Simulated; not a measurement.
# O2Pd2H6, PBE: a self-consistent calculation at fixed positions

Program: an electronic-structure code (development build), plane waves with its own PAW datasets. The cell is a known structure type with other elements put in, at an estimated volume. It was generated, and needn't be a real material.

## Input

Lengths are in Å, energies in eV and positions fractional. Keys for the starting density, mixing and convergence are left out.

```yaml
crystal:
  lattice:
    - [3.381761, 0.0, 0.0]
    - [0.0, 5.580898, 0.0]
    - [-0.593061, 0.0, 5.276414]
  atoms:
    - { symbol: O, position: [0.56076, 0.25, 0.32661] }
    - { symbol: O, position: [0.43924, 0.75, 0.67339] }
    - { symbol: Pd, position: [0.0, 0.0, 0.0] }
    - { symbol: Pd, position: [0.0, 0.5, 0.0] }
    - { symbol: H, position: [0.2979, 0.0407, 0.2873] }
    - { symbol: H, position: [0.7021, 0.5407, 0.7127] }
    - { symbol: H, position: [0.7021, 0.9593, 0.7127] }
    - { symbol: H, position: [0.2979, 0.4593, 0.2873] }
    - { symbol: H, position: [0.7088, 0.25, 0.0602] }
    - { symbol: H, position: [0.2912, 0.75, 0.9398] }
kpoints:
  mp_grid: { grid: [5, 3, 4], shift: [0.0, 0.5, 0.5] }
magnetization:
  spin_polarized: false
scf:
  occupations: { method: fermi_dirac }
  lower_state_search: "off"
hamiltonian:
  pseudopotentials: { kind: paw }
  xc: pbe
basis:
  ecutwfc: 420
```

## Result

- Free energy: -15166.5453 eV per cell, -1516.6545 eV per atom (its zero depends on the PAW datasets)
- Energy extrapolated to zero smearing: -15166.5060 eV per cell
- Valence electrons: 54
- k-points at the start of the run: 20
- Spin: not polarised

Electrons near each atom are the smooth valence density's integral over a sphere (radii in Å: O 0.95, Pd 1.40, H 0.66). The spheres may overlap, only waves up to 11 Å⁻¹ are summed, and the values aren't ionic charges.

| Atom | Electrons |
|---|---|
| O 1 | 5.39 |
| O 2 | 5.39 |
| Pd 3 | 17.41 |
| Pd 4 | 17.41 |
| H 5 | 0.55 |
| H 6 | 0.55 |
| H 7 | 0.55 |
| H 8 | 0.55 |
| H 9 | 0.63 |
| H 10 | 0.63 |

Long-wave Fourier components of the smooth valence density, as its integral over the cell times exp(-iG·r), in electrons:

| h k l | d, Å | Re | Im |
|---|---|---|---|
| 0 0 1 | 5.276 | 26.6 | 0.00 |
| 0 1 1 | 3.834 | -9.93 | 0.00 |
| 0 1 -1 | 3.834 | 9.93 | 0.00 |
| 1 0 0 | 3.361 | 15.6 | 0.00 |
| 1 0 -1 | 2.990 | 25.7 | 0.00 |
| 1 1 0 | 2.879 | 3.81 | 0.00 |
| 1 -1 0 | 2.879 | -3.81 | 0.00 |
| 0 2 0 | 2.790 | 14.2 | 0.00 |
| 1 0 1 | 2.701 | 25.8 | 0.00 |
| 0 0 2 | 2.638 | 15.4 | 0.00 |
| 1 1 -1 | 2.635 | -7.01 | 0.00 |
| 1 -1 -1 | 2.635 | 7.01 | 0.00 |
| 0 2 1 | 2.467 | 21.7 | 0.00 |
| 0 2 -1 | 2.467 | 21.7 | 0.00 |

This state isn't known to be the ground state.
